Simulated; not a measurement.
# Rb2SbAuO, RPBE: a self-consistent calculation at fixed positions

Program: an electronic-structure code (development build), plane waves with its own PAW datasets. The cell is a crystal's, with a point defect. It was generated, and needn't be a real material.

## Input

Lengths are in Å, energies in eV and positions fractional. Keys for the starting density, mixing and convergence are left out.

```yaml
crystal:
  lattice:
    - [5.317798, -0.027728, -0.044418]
    - [-0.027728, 5.278352, 0.008102]
    - [-0.044418, 0.008102, 5.257382]
  atoms:
    - { symbol: Rb, position: [0.491151, 0.49704, 0.993524] }
    - { symbol: Rb, position: [0.992117, 0.500335, 0.507587] }
    - { symbol: Sb, position: [0.503467, 0.019954, 0.49381] }
    - { symbol: Au, position: [0.997829, 0.988768, 0.002998] }
    - { symbol: O, position: [0.500942, 0.498629, 0.494307] }
kpoints:
  mp_grid: { grid: [4, 4, 4], shift: [0.5, 0.5, 0.5] }
magnetization:
  spin_polarized: false
scf:
  occupations: { method: fermi_dirac }
  lower_state_search: "off"
hamiltonian:
  pseudopotentials: { kind: paw }
  xc: rpbe
basis:
  ecutwfc: 420
```

## Result

- Free energy: -26773.2820 eV per cell, -5354.6564 eV per atom (its zero depends on the PAW datasets)
- Energy extrapolated to zero smearing: -26773.2353 eV per cell
- Valence electrons: 58
- k-points at the start of the run: 32
- Spin: not polarised

Electrons near each atom are the smooth valence density's integral over a sphere (radii in Å: Rb 1.40, Sb 1.40, Au 1.40, O 0.95). The spheres may overlap, only waves up to 11 Å⁻¹ are summed, and the values aren't ionic charges.

| Atom | Electrons |
|---|---|
| Rb 1 | 7.54 |
| Rb 2 | 7.53 |
| Sb 3 | 12.79 |
| Au 4 | 17.68 |
| O 5 | 5.50 |

Long-wave Fourier components of the smooth valence density, as its integral over the cell times exp(-iG·r), in electrons:

| h k l | d, Å | Re | Im |
|---|---|---|---|
| 1 0 0 | 5.317 | -1.76 | 0.47 |
| 0 1 0 | 5.278 | 9.35 | -0.54 |
| 0 0 1 | 5.257 | -1.74 | -0.39 |
| 1 0 -1 | 3.770 | 18.6 | -0.99 |
| 1 -1 0 | 3.766 | 8.81 | -2.01 |
| 0 1 1 | 3.730 | 8.75 | 1.26 |
| 1 1 0 | 3.727 | 8.79 | 2.84 |
| 0 1 -1 | 3.719 | 8.80 | 3.14 |
| 1 0 1 | 3.707 | 18.5 | -0.26 |
| 1 -1 -1 | 3.082 | 25.0 | 0.77 |
| 1 1 -1 | 3.054 | 24.6 | 0.29 |
| 1 -1 1 | 3.041 | 24.6 | 0.60 |
| 1 1 1 | 3.026 | 24.5 | 0.12 |
| 2 0 0 | 2.659 | 29.3 | 0.63 |

This state isn't known to be the ground state.
